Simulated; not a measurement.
# In4Sr4Au4, PBE: a self-consistent calculation at fixed positions

Program: an electronic-structure code (development build), plane waves with its own PAW datasets. The cell is a known structure type with other elements put in, then strained and with its atoms displaced. It was generated, and needn't be a real material.

## Input

Lengths are in Å, energies in eV and positions fractional. Keys for the starting density, mixing and convergence are left out.

```yaml
crystal:
  lattice:
    - [7.657607, 0.006964, 0.003683]
    - [0.004334, 4.78094, 0.020327]
    - [0.004188, 0.037141, 8.777764]
  atoms:
    - { symbol: In, position: [0.150623, 0.288713, 0.088581] }
    - { symbol: In, position: [0.387708, 0.778107, 0.598459] }
    - { symbol: In, position: [0.638416, 0.258637, 0.429181] }
    - { symbol: In, position: [0.844338, 0.733658, 0.941483] }
    - { symbol: Sr, position: [0.022692, 0.213113, 0.680219] }
    - { symbol: Sr, position: [0.472153, 0.725879, 0.174344] }
    - { symbol: Sr, position: [0.564794, 0.198808, 0.826341] }
    - { symbol: Sr, position: [0.951842, 0.698702, 0.317413] }
    - { symbol: Au, position: [0.284913, 0.278846, 0.405737] }
    - { symbol: Au, position: [0.230979, 0.697836, 0.898779] }
    - { symbol: Au, position: [0.750231, 0.261968, 0.10608] }
    - { symbol: Au, position: [0.73606, 0.721455, 0.619742] }
kpoints:
  mp_grid: { grid: [3, 4, 2], shift: [0.0, 0.0, 0.0] }
magnetization:
  spin_polarized: false
scf:
  occupations: { method: fermi_dirac }
  lower_state_search: "off"
hamiltonian:
  pseudopotentials: { kind: paw }
  xc: pbe
basis:
  ecutwfc: 420
```

## Result

- Free energy: -89172.2226 eV per cell, -7431.0186 eV per atom (its zero depends on the PAW datasets)
- Energy extrapolated to zero smearing: -89172.1303 eV per cell
- Valence electrons: 168
- k-points at the start of the run: 14
- Spin: not polarised

Electrons near each atom are the smooth valence density's integral over a sphere (radii in Å: In 1.40, Sr 1.40, Au 1.40). The spheres may overlap, only waves up to 11 Å⁻¹ are summed, and the values aren't ionic charges.

| Atom | Electrons |
|---|---|
| In 1 | 11.49 |
| In 2 | 11.48 |
| In 3 | 11.50 |
| In 4 | 11.51 |
| Sr 5 | 8.03 |
| Sr 6 | 8.07 |
| Sr 7 | 8.11 |
| Sr 8 | 8.05 |
| Au 9 | 17.84 |
| Au 10 | 17.86 |
| Au 11 | 17.90 |
| Au 12 | 17.90 |

Long-wave Fourier components of the smooth valence density, as its integral over the cell times exp(-iG·r), in electrons:

| h k l | d, Å | Re | Im |
|---|---|---|---|
| 0 0 1 | 8.777 | 2.09 | 1.50 |
| 1 0 0 | 7.658 | -6.01 | 5.31 |
| 1 0 1 | 5.773 | 15.6 | 0.51 |
| 1 0 -1 | 5.768 | 18.3 | 0.78 |
| 0 1 0 | 4.781 | -13.5 | -0.59 |
| 0 0 2 | 4.389 | 19.5 | -5.28 |
| 0 1 1 | 4.213 | -35.0 | 8.82 |
| 0 1 -1 | 4.184 | 27.7 | -2.13 |
| 1 1 0 | 4.059 | -5.12 | 4.66 |
| 1 -1 0 | 4.052 | -2.63 | 1.85 |
| 2 0 0 | 3.829 | -40.5 | -0.54 |
| 1 0 2 | 3.809 | 24.6 | -1.00 |
| 1 0 -2 | 3.806 | -27.7 | -2.23 |
| 1 1 1 | 3.695 | 23.0 | 5.62 |

This state isn't known to be the ground state.
